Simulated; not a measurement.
# Zr2Br6, PBEsol: a self-consistent calculation at fixed positions

Program: an electronic-structure code (development build), plane waves with its own PAW datasets. The cell is a known structure type with other elements put in, then strained and with its atoms displaced. It was generated, and needn't be a real material.

## Input

Lengths are in Å, energies in eV and positions fractional. Keys for the starting density, mixing and convergence are left out.

```yaml
crystal:
  lattice:
    - [3.774533, 6.481037, 0.247807]
    - [-3.875712, 6.539453, -0.047502]
    - [0.163451, 0.064009, 4.090343]
  atoms:
    - { symbol: Zr, position: [0.301941, 0.34271, 0.252039] }
    - { symbol: Zr, position: [0.669289, 0.654619, 0.805651] }
    - { symbol: Br, position: [0.360828, 0.93085, 0.230097] }
    - { symbol: Br, position: [0.073644, 0.289077, 0.749693] }
    - { symbol: Br, position: [0.725434, 0.368784, 0.242291] }
    - { symbol: Br, position: [0.633672, 0.074087, 0.800542] }
    - { symbol: Br, position: [0.922548, 0.732769, 0.283401] }
    - { symbol: Br, position: [0.300831, 0.594612, 0.723009] }
kpoints:
  mp_grid: { grid: [3, 3, 5], shift: [0.0, 0.5, 0.5] }
magnetization:
  spin_polarized: false
scf:
  occupations: { method: fermi_dirac }
  lower_state_search: "off"
hamiltonian:
  pseudopotentials: { kind: paw }
  xc: pbesol
basis:
  ecutwfc: 420
```

## Result

- Free energy: -24684.2394 eV per cell, -3085.5299 eV per atom (its zero depends on the PAW datasets)
- Energy extrapolated to zero smearing: -24684.1336 eV per cell
- Valence electrons: 66
- k-points at the start of the run: 23
- Spin: not polarised

Electrons near each atom are the smooth valence density's integral over a sphere (radii in Å: Zr 1.40, Br 1.40). The spheres may overlap, only waves up to 11 Å⁻¹ are summed, and the values aren't ionic charges.

| Atom | Electrons |
|---|---|
| Zr 1 | 9.83 |
| Zr 2 | 9.78 |
| Br 3 | 6.10 |
| Br 4 | 6.13 |
| Br 5 | 6.10 |
| Br 6 | 6.08 |
| Br 7 | 6.06 |
| Br 8 | 6.13 |

Long-wave Fourier components of the smooth valence density, as its integral over the cell times exp(-iG·r), in electrons:

| h k l | d, Å | Re | Im |
|---|---|---|---|
| 0 1 0 | 6.633 | -11.4 | -1.15 |
| 1 0 0 | 6.534 | -7.99 | -0.49 |
| 1 1 0 | 6.507 | -11.1 | -0.31 |
| 0 0 1 | 4.080 | 3.07 | -0.63 |
| 1 -1 0 | 3.816 | 5.81 | 1.81 |
| 1 2 0 | 3.800 | 2.83 | 1.07 |
| 2 1 0 | 3.744 | 5.55 | 2.81 |
| 1 0 1 | 3.598 | -10.1 | 1.72 |
| 0 1 -1 | 3.559 | 6.22 | 1.52 |
| 1 1 1 | 3.507 | 4.35 | -1.80 |
| 1 1 -1 | 3.408 | -6.92 | -3.38 |
| 0 1 1 | 3.397 | -4.81 | -0.45 |
| 1 0 -1 | 3.337 | 4.36 | 4.25 |
| 0 2 0 | 3.317 | -5.80 | 0.95 |

This state isn't known to be the ground state.
